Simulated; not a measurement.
# Te4In4Cl4, PBEsol: a self-consistent calculation at fixed positions

Program: an electronic-structure code (development build), plane waves with its own PAW datasets. The cell is a known structure type with other elements put in, then strained and with its atoms displaced. It was generated, and needn't be a real material.

## Input

Lengths are in Å, energies in eV and positions fractional. Keys for the starting density, mixing and convergence are left out.

```yaml
crystal:
  lattice:
    - [7.094782, -0.006858, 0.130285]
    - [-0.007069, 7.393991, 0.03559]
    - [3.493519, 0.031475, 7.043799]
  atoms:
    - { symbol: Te, position: [0.75158, 0.140797, 0.455572] }
    - { symbol: Te, position: [0.735189, 0.638041, 0.044089] }
    - { symbol: Te, position: [0.233108, 0.883535, 0.563501] }
    - { symbol: Te, position: [0.290581, 0.342741, 0.962996] }
    - { symbol: In, position: [0.874917, 0.307985, 0.118621] }
    - { symbol: In, position: [0.663448, 0.804199, 0.379656] }
    - { symbol: In, position: [0.126943, 0.718179, 0.872537] }
    - { symbol: In, position: [0.353564, 0.197646, 0.615237] }
    - { symbol: Cl, position: [0.758452, 0.109638, 0.905561] }
    - { symbol: Cl, position: [0.735893, 0.601386, 0.585679] }
    - { symbol: Cl, position: [0.233772, 0.873943, 0.069949] }
    - { symbol: Cl, position: [0.281852, 0.416227, 0.413208] }
kpoints:
  mp_grid: { grid: [3, 3, 3], shift: [0.0, 0.0, 0.0] }
magnetization:
  spin_polarized: false
scf:
  occupations: { method: gaussian, width: 0.1996 }
  lower_state_search: "off"
hamiltonian:
  pseudopotentials: { kind: paw }
  xc: pbesol
basis:
  ecutwfc: 420
```

## Result

- Free energy: -53956.5040 eV per cell, -4496.3753 eV per atom (its zero depends on the PAW datasets)
- Energy extrapolated to zero smearing: -53956.5040 eV per cell
- Valence electrons: 144
- k-points at the start of the run: 14
- Spin: not polarised

Electrons near each atom are the smooth valence density's integral over a sphere (radii in Å: Te 1.40, In 1.40, Cl 1.28). The spheres may overlap, only waves up to 11 Å⁻¹ are summed, and the values aren't ionic charges.

| Atom | Electrons |
|---|---|
| Te 1 | 14.27 |
| Te 2 | 14.21 |
| Te 3 | 14.32 |
| Te 4 | 14.11 |
| In 5 | 11.52 |
| In 6 | 11.53 |
| In 7 | 11.72 |
| In 8 | 11.67 |
| Cl 9 | 6.13 |
| Cl 10 | 6.17 |
| Cl 11 | 6.22 |
| Cl 12 | 6.16 |

Long-wave Fourier components of the smooth valence density, as its integral over the cell times exp(-iG·r), in electrons:

| h k l | d, Å | Re | Im |
|---|---|---|---|
| 0 1 0 | 7.394 | 2.56 | -1.06 |
| 0 0 1 | 6.978 | 0.38 | 2.00 |
| 1 0 1 | 6.353 | 44.1 | -0.95 |
| 1 0 0 | 6.298 | -0.84 | 1.11 |
| 0 1 1 | 5.100 | -26.9 | 4.97 |
| 0 1 -1 | 5.050 | -24.7 | -2.95 |
| 1 1 1 | 4.825 | -16.4 | 1.42 |
| 1 -1 1 | 4.812 | 25.2 | -2.74 |
| 1 -1 0 | 4.809 | 0.01 | -7.02 |
| 1 1 0 | 4.780 | -4.42 | 1.25 |
| 1 0 2 | 3.910 | -8.36 | -0.77 |
| 1 0 -1 | 3.872 | -9.49 | -0.83 |
| 0 2 0 | 3.697 | -31.2 | 1.66 |
| 2 0 1 | 3.548 | 5.76 | 3.46 |

This state isn't known to be the ground state.
